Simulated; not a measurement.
# NbAu6Li2, a composed functional: a self-consistent calculation at fixed positions

Program: an electronic-structure code (development build), plane waves with its own PAW datasets. The cell is a known structure type with other elements put in, at an estimated volume. It was generated, and needn't be a real material.

## Input

Lengths are in Å, energies in eV and positions fractional. Keys for the starting density, mixing and convergence are left out.

```yaml
crystal:
  lattice:
    - [2.838192, 4.915892, 0.0]
    - [-2.838192, 4.915892, 0.0]
    - [0.0, 0.0, 5.280453]
  atoms:
    - { symbol: Nb, position: [0.0, 0.0, 0.0] }
    - { symbol: Au, position: [0.329, 0.671, 0.259] }
    - { symbol: Au, position: [0.0, 0.329, 0.259] }
    - { symbol: Au, position: [0.671, 0.0, 0.259] }
    - { symbol: Au, position: [0.0, 0.671, 0.741] }
    - { symbol: Au, position: [0.671, 0.329, 0.741] }
    - { symbol: Au, position: [0.329, 0.0, 0.741] }
    - { symbol: Li, position: [0.3333, 0.3334, 0.5] }
    - { symbol: Li, position: [0.6667, 0.6666, 0.5] }
kpoints:
  mp_grid: { grid: [2, 2, 2], shift: [0, 0, 0] }
magnetization:
  spin_polarized: false
scf:
  occupations: { method: fermi_dirac }
hamiltonian:
  pseudopotentials: { kind: paw }
  xc:
    exchange: pbe
    correlation: pbe
    exx: { coeff: 0.42, omega: 0.261 }
basis:
  ecutwfc: 420
```

## Result

The hybrid ran on the mesh above. Its free energy and density were then corrected to a 4×4×4 mesh, by adding the change that a PBE run showed between the two meshes.

- Free energy: -83882.0872 eV per cell, -9320.2319 eV per atom (its zero depends on the PAW datasets)
- Valence electrons: 133
- k-points at the start of the run: 6
- Spin: not polarised

Electrons near each atom are the smooth valence density's integral over a sphere (radii in Å: Nb 1.40, Au 1.40, Li 1.40). The spheres may overlap, only waves up to 11 Å⁻¹ are summed, and the values aren't ionic charges.

| Atom | Electrons |
|---|---|
| Nb 1 | 12.58 |
| Au 2 | 18.07 |
| Au 3 | 18.07 |
| Au 4 | 18.07 |
| Au 5 | 18.07 |
| Au 6 | 18.07 |
| Au 7 | 18.07 |
| Li 8 | 4.35 |
| Li 9 | 4.35 |

Long-wave Fourier components of the smooth valence density, as its integral over the cell times exp(-iG·r), in electrons:

| h k l | d, Å | Re | Im |
|---|---|---|---|
| 0 0 1 | 5.280 | -0.12 | 0.00 |
| 0 1 0 | 4.916 | 9.00 | 0.00 |
| 1 1 0 | 4.916 | 8.99 | 0.00 |
| 1 0 0 | 4.916 | 8.99 | 0.00 |
| 0 1 1 | 3.598 | 9.91 | 0.00 |
| 0 1 -1 | 3.598 | 9.91 | 0.00 |
| 1 1 1 | 3.598 | 9.91 | 0.00 |
| 1 1 -1 | 3.598 | 9.91 | 0.00 |
| 1 0 1 | 3.598 | 9.91 | 0.00 |
| 1 0 -1 | 3.598 | 9.91 | 0.00 |
| 1 2 0 | 2.838 | -23.4 | 0.00 |
| 1 -1 0 | 2.838 | -23.4 | 0.00 |
| 2 1 0 | 2.838 | -23.4 | 0.00 |
| 0 0 2 | 2.640 | -52.4 | 0.00 |

This state isn't known to be the ground state.
